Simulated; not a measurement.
# WCu2Se4, PBE: a self-consistent calculation at fixed positions

Program: an electronic-structure code (development build), plane waves with its own PAW datasets. The cell is a known structure type with other elements put in, at an estimated volume. It was generated, and needn't be a real material.

## Input

Lengths are in Å, energies in eV and positions fractional. Keys for the starting density, mixing and convergence are left out.

```yaml
crystal:
  lattice:
    - [0.0, 5.732532, 0.0]
    - [5.732532, 0.0, 0.0]
    - [2.866266, 2.866266, -5.300898]
  atoms:
    - { symbol: W, position: [0.0, 0.0, 0.0] }
    - { symbol: Cu, position: [0.0, 0.5, 0.0] }
    - { symbol: Cu, position: [0.5, 0.0, 0.0] }
    - { symbol: Se, position: [0.357, 0.357, 0.7622] }
    - { symbol: Se, position: [0.643, 0.1192, 0.2378] }
    - { symbol: Se, position: [0.8808, 0.8808, 0.7622] }
    - { symbol: Se, position: [0.1192, 0.643, 0.2378] }
kpoints:
  mp_grid: { grid: [4, 4, 4], shift: [0.0, 0.0, 0.5] }
magnetization:
  spin_polarized: false
scf:
  occupations: { method: cold, width: 0.1866 }
  lower_state_search: "off"
hamiltonian:
  pseudopotentials: { kind: paw }
  xc: pbe
basis:
  ecutwfc: 420
```

## Result

- Free energy: -45513.3361 eV per cell, -6501.9052 eV per atom (its zero depends on the PAW datasets)
- Energy extrapolated to zero smearing: -45513.3361 eV per cell
- Valence electrons: 116
- k-points at the start of the run: 11
- Spin: not polarised

Electrons near each atom are the smooth valence density's integral over a sphere (radii in Å: W 1.40, Cu 1.40, Se 1.40). The spheres may overlap, only waves up to 11 Å⁻¹ are summed, and the values aren't ionic charges.

| Atom | Electrons |
|---|---|
| W 1 | 12.80 |
| Cu 2 | 18.74 |
| Cu 3 | 18.74 |
| Se 4 | 15.22 |
| Se 5 | 15.22 |
| Se 6 | 15.22 |
| Se 7 | 15.22 |

Long-wave Fourier components of the smooth valence density, as its integral over the cell times exp(-iG·r), in electrons:

| h k l | d, Å | Re | Im |
|---|---|---|---|
| 0 0 1 | 5.301 | 49.8 | 0.00 |
| 0 1 0 | 5.043 | 13.8 | 0.00 |
| 0 1 1 | 5.043 | 13.8 | 0.00 |
| 1 0 0 | 5.043 | 13.8 | 0.00 |
| 1 0 1 | 5.043 | 13.8 | 0.00 |
| 1 1 1 | 4.053 | -22.5 | 0.00 |
| 1 -1 0 | 4.053 | -22.5 | 0.00 |
| 1 1 0 | 3.220 | -22.1 | 45.0 |
| 1 1 2 | 3.220 | -22.1 | -45.0 |
| 1 -1 1 | 3.220 | -22.1 | 45.0 |
| 1 -1 -1 | 3.220 | -22.1 | -45.0 |
| 0 1 2 | 3.008 | 5.21 | 0.00 |
| 0 1 -1 | 3.008 | 5.21 | 0.00 |
| 1 0 2 | 3.008 | 5.21 | 0.00 |

This state isn't known to be the ground state.
